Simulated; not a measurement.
# Zn6Nd2Ga3, PBE: a self-consistent calculation at fixed positions

Program: an electronic-structure code (development build), plane waves with its own PAW datasets. The cell is a known structure type with other elements put in, then strained and with its atoms displaced. It was generated, and needn't be a real material.

## Input

Lengths are in Å, energies in eV and positions fractional. Keys for the starting density, mixing and convergence are left out.

```yaml
crystal:
  lattice:
    - [8.016466, 0.039557, 0.131956]
    - [-3.973976, 6.551786, -0.122389]
    - [0.070518, -0.03481, 4.096055]
  atoms:
    - { symbol: Zn, position: [0.187242, 0.000716, 0.010746] }
    - { symbol: Zn, position: [0.821026, 0.814172, 0.988945] }
    - { symbol: Zn, position: [0.995884, 0.184986, 0.998606] }
    - { symbol: Nd, position: [0.330278, 0.671877, 0.003838] }
    - { symbol: Nd, position: [0.669595, 0.329393, 0.992063] }
    - { symbol: Ga, position: [0.384749, 0.004754, 0.485063] }
    - { symbol: Ga, position: [0.616569, 0.615052, 0.514403] }
    - { symbol: Ga, position: [0.999753, 0.381632, 0.503399] }
    - { symbol: Zn, position: [0.710478, 0.996184, 0.500381] }
    - { symbol: Zn, position: [0.278315, 0.289744, 0.502583] }
    - { symbol: Zn, position: [0.990217, 0.708344, 0.496556] }
kpoints:
  mp_grid: { grid: [3, 3, 5], shift: [0.5, 0.5, 0.5] }
magnetization:
  spin_polarized: false
scf:
  occupations: { method: fermi_dirac }
  lower_state_search: "off"
hamiltonian:
  pseudopotentials: { kind: paw }
  xc: pbe
basis:
  ecutwfc: 420
```

## Result

- Free energy: -45925.7513 eV per cell, -4175.0683 eV per atom (its zero depends on the PAW datasets)
- Energy extrapolated to zero smearing: -45925.1127 eV per cell
- Valence electrons: 139
- k-points at the start of the run: 23
- Spin: not polarised

Electrons near each atom are the smooth valence density's integral over a sphere (radii in Å: Zn 1.40, Nd 1.40, Ga 1.40). The spheres may overlap, only waves up to 11 Å⁻¹ are summed, and the values aren't ionic charges.

| Atom | Electrons |
|---|---|
| Zn 1 | 11.35 |
| Zn 2 | 11.40 |
| Zn 3 | 11.41 |
| Nd 4 | 11.48 |
| Nd 5 | 11.52 |
| Ga 6 | 12.15 |
| Ga 7 | 12.17 |
| Ga 8 | 12.22 |
| Zn 9 | 11.20 |
| Zn 10 | 11.20 |
| Zn 11 | 11.20 |

Long-wave Fourier components of the smooth valence density, as its integral over the cell times exp(-iG·r), in electrons:

| h k l | d, Å | Re | Im |
|---|---|---|---|
| 1 0 0 | 6.874 | 9.16 | 0.66 |
| 1 -1 0 | 6.809 | 7.53 | 0.05 |
| 0 1 0 | 6.571 | 8.28 | -0.30 |
| 0 0 1 | 4.094 | -13.6 | 0.50 |
| 2 -1 0 | 4.006 | -6.70 | 11.8 |
| 1 1 0 | 3.861 | -10.1 | -12.0 |
| 1 -2 0 | 3.826 | -10.3 | -12.4 |
| 1 -1 1 | 3.568 | 5.88 | 1.11 |
| 1 0 1 | 3.549 | 5.89 | -0.45 |
| 0 1 -1 | 3.502 | 9.42 | 2.43 |
| 1 0 -1 | 3.487 | 11.4 | -0.51 |
| 1 -1 -1 | 3.452 | 8.19 | -2.72 |
| 0 1 1 | 3.448 | 9.13 | -1.87 |
| 2 0 0 | 3.437 | -6.56 | 1.06 |

This state isn't known to be the ground state.
